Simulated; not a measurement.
# Sr3Cu2O7, a composed functional +U: a self-consistent calculation at fixed positions

Program: an electronic-structure code (development build), plane waves with its own PAW datasets. The cell is a known structure type with other elements put in, at an estimated volume. It was generated, and needn't be a real material.

## Input

Lengths are in Å, energies in eV and positions fractional. Keys for the starting density, mixing and convergence are left out.

```yaml
crystal:
  lattice:
    - [0.0, 3.84653686, 0.0]
    - [3.84653686, 0.0, 0.0]
    - [1.92326893, 1.92326893, -10.15088974]
  atoms:
    - { symbol: Sr, position: [0.5, 0.5, 0.0] }
    - { symbol: Sr, position: [0.31578, 0.31578, 0.36844] }
    - { symbol: Sr, position: [0.68422, 0.68422, 0.63156] }
    - { symbol: Cu, position: [0.0963, 0.0963, 0.8074], spin: 1.0 }
    - { symbol: Cu, position: [0.9037, 0.9037, 0.1926], spin: 1.0 }
    - { symbol: O, position: [0.0, 0.0, 0.0] }
    - { symbol: O, position: [0.1932, 0.1932, 0.6136] }
    - { symbol: O, position: [0.8068, 0.8068, 0.3864] }
    - { symbol: O, position: [0.5949, 0.0949, 0.8102] }
    - { symbol: O, position: [0.0949, 0.5949, 0.8102] }
    - { symbol: O, position: [0.4051, 0.9051, 0.1898] }
    - { symbol: O, position: [0.9051, 0.4051, 0.1898] }
kpoints:
  mp_grid: { grid: [5, 5, 2], shift: [0.5, 0.5, 0.5] }
magnetization:
  spin_polarized: true
scf:
  occupations: { method: fermi_dirac }
  lower_state_search: "off"
hamiltonian:
  pseudopotentials: { kind: paw }
  xc:
    exchange: { pbe: { weight: 1.0, kappa: 0.729, mu: 0.1317 } }
    correlation: { pbe: 1.0 }
  hubbard:
    projectors: all-electron-ortho-atomic
    sites: [{ species: Cu, l: d, u_eff: 4.8 }]
basis:
  ecutwfc: 420
```

## Result

- Free energy: -27562.6212 eV per cell, -2296.8851 eV per atom (its zero depends on the PAW datasets)
- Energy extrapolated to zero smearing: -27562.5030 eV per cell
- Valence electrons: 110
- k-points at the start of the run: 15
- Spin: collinear, with every site's spin moment under 0.01 μB

Electrons near each atom are the smooth valence density's integral over a sphere (radii in Å: Sr 1.40, Cu 1.40, O 0.95). The spheres may overlap, only waves up to 11 Å⁻¹ are summed, and the values aren't ionic charges.

| Atom | Electrons |
|---|---|
| Sr 1 | 8.03 |
| Sr 2 | 8.08 |
| Sr 3 | 8.08 |
| Cu 4 | 19.73 |
| Cu 5 | 19.73 |
| O 6 | 5.54 |
| O 7 | 5.54 |
| O 8 | 5.54 |
| O 9 | 5.57 |
| O 10 | 5.57 |
| O 11 | 5.57 |
| O 12 | 5.57 |

Long-wave Fourier components of the smooth valence density, as its integral over the cell times exp(-iG·r), in electrons:

| h k l | d, Å | Re | Im |
|---|---|---|---|
| 0 0 1 | 10.151 | 15.4 | 0.00 |
| 0 0 2 | 5.075 | -28.3 | 0.00 |
| 0 1 0 | 3.779 | 23.6 | 0.00 |
| 0 1 1 | 3.779 | 23.6 | 0.00 |
| 1 0 0 | 3.779 | 23.6 | 0.00 |
| 1 0 1 | 3.779 | 23.6 | 0.00 |
| 0 0 3 | 3.384 | -20.1 | 0.00 |
| 0 1 2 | 3.344 | -6.25 | 0.00 |
| 0 1 -1 | 3.344 | -6.25 | 0.00 |
| 1 0 2 | 3.344 | -6.25 | 0.00 |
| 1 0 -1 | 3.344 | -6.25 | 0.00 |
| 0 1 3 | 2.792 | -26.7 | 0.00 |
| 0 1 -2 | 2.792 | -26.7 | 0.00 |
| 1 0 3 | 2.792 | -26.7 | 0.00 |

This state isn't known to be the ground state.
